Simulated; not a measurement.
# FeAg2S4Sb, r2SCAN +U: a self-consistent calculation at fixed positions

Program: an electronic-structure code (development build), plane waves with its own PAW datasets. The cell is a known structure type with other elements put in, at an estimated volume. It was generated, and needn't be a real material.

## Input

Lengths are in Å, energies in eV and positions fractional. Keys for the starting density, mixing and convergence are left out.

```yaml
crystal:
  lattice:
    - [-3.32476506, 3.32476506, 4.07411602]
    - [3.32476506, -3.32476506, 4.07411602]
    - [3.32476506, 3.32476506, -4.07411602]
  atoms:
    - { symbol: Fe, position: [0.0, 0.0, 0.0] }
    - { symbol: Ag, position: [0.75, 0.25, 0.5] }
    - { symbol: Ag, position: [0.25, 0.75, 0.5] }
    - { symbol: S, position: [0.857, 0.459, 0.0] }
    - { symbol: S, position: [0.541, 0.541, 0.398] }
    - { symbol: S, position: [0.459, 0.857, 0.0] }
    - { symbol: S, position: [0.143, 0.143, 0.602] }
    - { symbol: Sb, position: [0.5, 0.5, 0.0] }
kpoints:
  mp_grid: { grid: [4, 4, 4], shift: [0.0, 0.0, 0.0] }
magnetization:
  spin_polarized: true
scf:
  occupations: { method: fermi_dirac }
hamiltonian:
  pseudopotentials: { kind: paw }
  xc: r2scan
  hubbard:
    projectors: all-electron-ortho-atomic
    sites: [{ species: Fe, l: d, u_eff: 3.66 }]
basis:
  ecutwfc: 500
```

## Result

- Free energy: -29814.0967 eV per cell, -3726.7621 eV per atom (its zero depends on the PAW datasets)
- Energy extrapolated to zero smearing: -29814.0916 eV per cell
- Valence electrons: 93
- k-points at the start of the run: 13
- Spin: collinear
- Total spin moment of the cell: about 3.0 μB

Electrons near each atom are the smooth valence density's integral over a sphere (radii in Å: Fe 1.40, Ag 1.40, S 1.32, Sb 1.40). The spheres may overlap, only waves up to 11 Å⁻¹ are summed, and the values aren't ionic charges. The spin moments are the program's own, from other spheres that don't overlap.

| Atom | Electrons | Spin moment, μB |
|---|---|---|
| Fe 1 | 14.77 | 2.95 |
| Ag 2 | 18.10 | 0.00 |
| Ag 3 | 18.10 | 0.00 |
| S 4 | 5.46 | 0.00 |
| S 5 | 5.46 | 0.00 |
| S 6 | 5.46 | 0.00 |
| S 7 | 5.46 | 0.00 |
| Sb 8 | 13.53 | 0.00 |

Eigenvalues of the Hubbard occupation matrices (spin up; spin down):

- Fe 1 3d: 0.99 0.99 0.99 0.99 1.00; 0.01 0.01 0.01 0.96 0.97

Long-wave Fourier components of the smooth valence density, as its integral over the cell times exp(-iG·r), in electrons:

| h k l | d, Å | Re | Im |
|---|---|---|---|
| 1 0 -1 | 5.152 | -1.13 | 0.00 |
| 0 1 0 | 5.152 | -1.13 | 0.00 |
| 0 1 -1 | 5.152 | -1.13 | 0.00 |
| 1 0 0 | 5.152 | -1.13 | 0.00 |
| 1 -1 0 | 4.702 | -4.87 | 0.00 |
| 0 0 1 | 4.702 | -4.87 | 0.00 |
| 1 1 -1 | 4.074 | -12.3 | 0.00 |
| 1 -1 1 | 3.325 | 38.8 | 0.00 |
| 1 -1 -1 | 3.325 | 38.8 | 0.00 |
| 0 2 -1 | 3.079 | 45.9 | 9.11 |
| 1 1 0 | 3.079 | 45.9 | -9.11 |
| 1 1 -2 | 3.079 | 45.9 | -9.11 |
| 2 0 -1 | 3.079 | 45.9 | 9.11 |
| 0 1 1 | 2.793 | 4.02 | 4.57 |

This state isn't known to be the ground state.
